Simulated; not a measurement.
# S6MgPd, a composed functional: a self-consistent calculation at fixed positions

Program: an electronic-structure code (development build), plane waves with its own PAW datasets. The cell is a known structure type with other elements put in, at an estimated volume. It was generated, and needn't be a real material.

## Input

Lengths are in Å, energies in eV and positions fractional. Keys for the starting density, mixing and convergence are left out.

```yaml
crystal:
  lattice:
    - [2.904031, 5.029922, 0.0]
    - [-2.904031, 5.029922, 0.0]
    - [0.0, -3.353281, 5.24047]
  atoms:
    - { symbol: S, position: [0.244, 0.624, 0.775] }
    - { symbol: S, position: [0.907, 0.244, 0.775] }
    - { symbol: S, position: [0.624, 0.907, 0.775] }
    - { symbol: S, position: [0.756, 0.376, 0.225] }
    - { symbol: S, position: [0.093, 0.756, 0.225] }
    - { symbol: S, position: [0.376, 0.093, 0.225] }
    - { symbol: Mg, position: [0.5, 0.5, 0.5] }
    - { symbol: Pd, position: [0.0, 0.0, 0.0] }
kpoints:
  mp_grid: { grid: [4, 4, 4], shift: [0.0, 0.0, 0.5] }
magnetization:
  spin_polarized: false
scf:
  occupations: { method: fermi_dirac }
  lower_state_search: "off"
hamiltonian:
  pseudopotentials: { kind: paw }
  xc: { exchange: { b88: 0.7, pbe: 0.3 }, correlation: lyp }
basis:
  ecutwfc: 420
```

## Result

- Free energy: -14336.5467 eV per cell, -1792.0683 eV per atom (its zero depends on the PAW datasets)
- Energy extrapolated to zero smearing: -14336.3960 eV per cell
- Valence electrons: 64
- k-points at the start of the run: 12
- Spin: not polarised

Electrons near each atom are the smooth valence density's integral over a sphere (radii in Å: S 1.32, Mg 1.40, Pd 1.40). The spheres may overlap, only waves up to 11 Å⁻¹ are summed, and the values aren't ionic charges.

| Atom | Electrons |
|---|---|
| S 1 | 5.31 |
| S 2 | 5.31 |
| S 3 | 5.31 |
| S 4 | 5.31 |
| S 5 | 5.31 |
| S 6 | 5.31 |
| Mg 7 | 9.45 |
| Pd 8 | 18.63 |

Long-wave Fourier components of the smooth valence density, as its integral over the cell times exp(-iG·r), in electrons:

| h k l | d, Å | Re | Im |
|---|---|---|---|
| 0 0 1 | 5.240 | 10.9 | 0.00 |
| 0 1 0 | 4.791 | 7.74 | 0.00 |
| 1 0 0 | 4.791 | 7.74 | 0.00 |
| 1 1 -1 | 4.791 | 7.74 | 0.00 |
| 0 1 -1 | 4.237 | 24.2 | 0.00 |
| 1 0 -1 | 4.237 | 24.2 | 0.00 |
| 1 1 0 | 4.237 | 24.2 | 0.00 |
| 0 1 1 | 3.097 | 17.7 | 0.00 |
| 1 0 1 | 3.097 | 17.7 | 0.00 |
| 1 1 -2 | 3.097 | 17.7 | 0.00 |
| 1 2 -1 | 2.904 | 11.2 | 0.00 |
| 1 -1 0 | 2.904 | 11.2 | 0.00 |
| 2 1 -1 | 2.904 | 11.2 | 0.00 |
| 0 1 -2 | 2.666 | 3.40 | 0.00 |

This state isn't known to be the ground state.
